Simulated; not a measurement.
# Sm2Sn9Sc, r2SCAN: a self-consistent calculation at fixed positions

Program: an electronic-structure code (development build), plane waves with its own PAW datasets. The cell is a stack of two films. It was generated, and needn't be a real material.

## Input

Lengths are in Å, energies in eV and positions fractional. Keys for the starting density, mixing and convergence are left out.

```yaml
crystal:
  lattice:
    - [4.599373, -0.007293, 0.01474]
    - [-0.007293, 4.601355, -0.000563]
    - [0.045601, -0.001741, 14.25195]
  atoms:
    - { symbol: Sm, position: [0.834208, 0.936565, 0.26253] }
    - { symbol: Sm, position: [0.937094, 0.968597, 0.587079] }
    - { symbol: Sn, position: [0.497546, 0.947104, 0.101149] }
    - { symbol: Sn, position: [0.412005, 0.949679, 0.411446] }
    - { symbol: Sn, position: [0.369918, 0.473222, 0.256219] }
    - { symbol: Sn, position: [0.368775, 0.425798, 0.586294] }
    - { symbol: Sn, position: [0.916082, 0.466881, 0.075434] }
    - { symbol: Sn, position: [0.894154, 0.47611, 0.433059] }
    - { symbol: Sc, position: [0.473572, 0.879092, 0.745707] }
    - { symbol: Sn, position: [0.986281, 0.479094, 0.766345] }
    - { symbol: Sn, position: [0.462248, 0.461841, 0.909057] }
    - { symbol: Sn, position: [0.96781, 0.967883, 0.915133] }
kpoints:
  mp_grid: { grid: [4, 4, 2], shift: [0.0, 0.0, 0.5] }
magnetization:
  spin_polarized: false
scf:
  occupations: { method: fermi_dirac }
  lower_state_search: standard
hamiltonian:
  pseudopotentials: { kind: paw }
  xc: r2scan
basis:
  ecutwfc: 500
```

## Result

- Free energy: -72996.7754 eV per cell, -6083.0646 eV per atom (its zero depends on the PAW datasets)
- Energy extrapolated to zero smearing: -72996.6019 eV per cell
- Valence electrons: 169
- k-points at the start of the run: 16
- Spin: not polarised

Electrons near each atom are the smooth valence density's integral over a sphere (radii in Å: Sm 1.40, Sn 1.40, Sc 1.40). The spheres may overlap, only waves up to 11 Å⁻¹ are summed, and the values aren't ionic charges.

| Atom | Electrons |
|---|---|
| Sm 1 | 13.88 |
| Sm 2 | 13.82 |
| Sn 3 | 12.29 |
| Sn 4 | 12.31 |
| Sn 5 | 12.29 |
| Sn 6 | 12.34 |
| Sn 7 | 12.19 |
| Sn 8 | 12.28 |
| Sc 9 | 9.47 |
| Sn 10 | 12.35 |
| Sn 11 | 12.22 |
| Sn 12 | 12.18 |

Long-wave Fourier components of the smooth valence density, as its integral over the cell times exp(-iG·r), in electrons:

| h k l | d, Å | Re | Im |
|---|---|---|---|
| 0 0 1 | 14.252 | -3.28 | -2.52 |
| 0 0 2 | 7.126 | 0.07 | 2.37 |
| 0 0 3 | 4.751 | -3.14 | 6.08 |
| 0 1 0 | 4.601 | -3.04 | 7.30 |
| 1 0 0 | 4.599 | 2.62 | 4.44 |
| 1 0 1 | 4.385 | 4.85 | 14.5 |
| 0 1 -1 | 4.379 | -5.30 | 7.08 |
| 0 1 1 | 4.378 | -0.98 | -5.56 |
| 1 0 -1 | 4.369 | -8.73 | -3.30 |
| 1 0 2 | 3.876 | 5.30 | 1.87 |
| 0 1 -2 | 3.866 | 2.23 | -4.26 |
| 0 1 2 | 3.865 | -1.54 | -10.6 |
| 1 0 -2 | 3.853 | 4.44 | 1.09 |
| 0 0 4 | 3.563 | -5.06 | -6.01 |

This state isn't known to be the ground state.
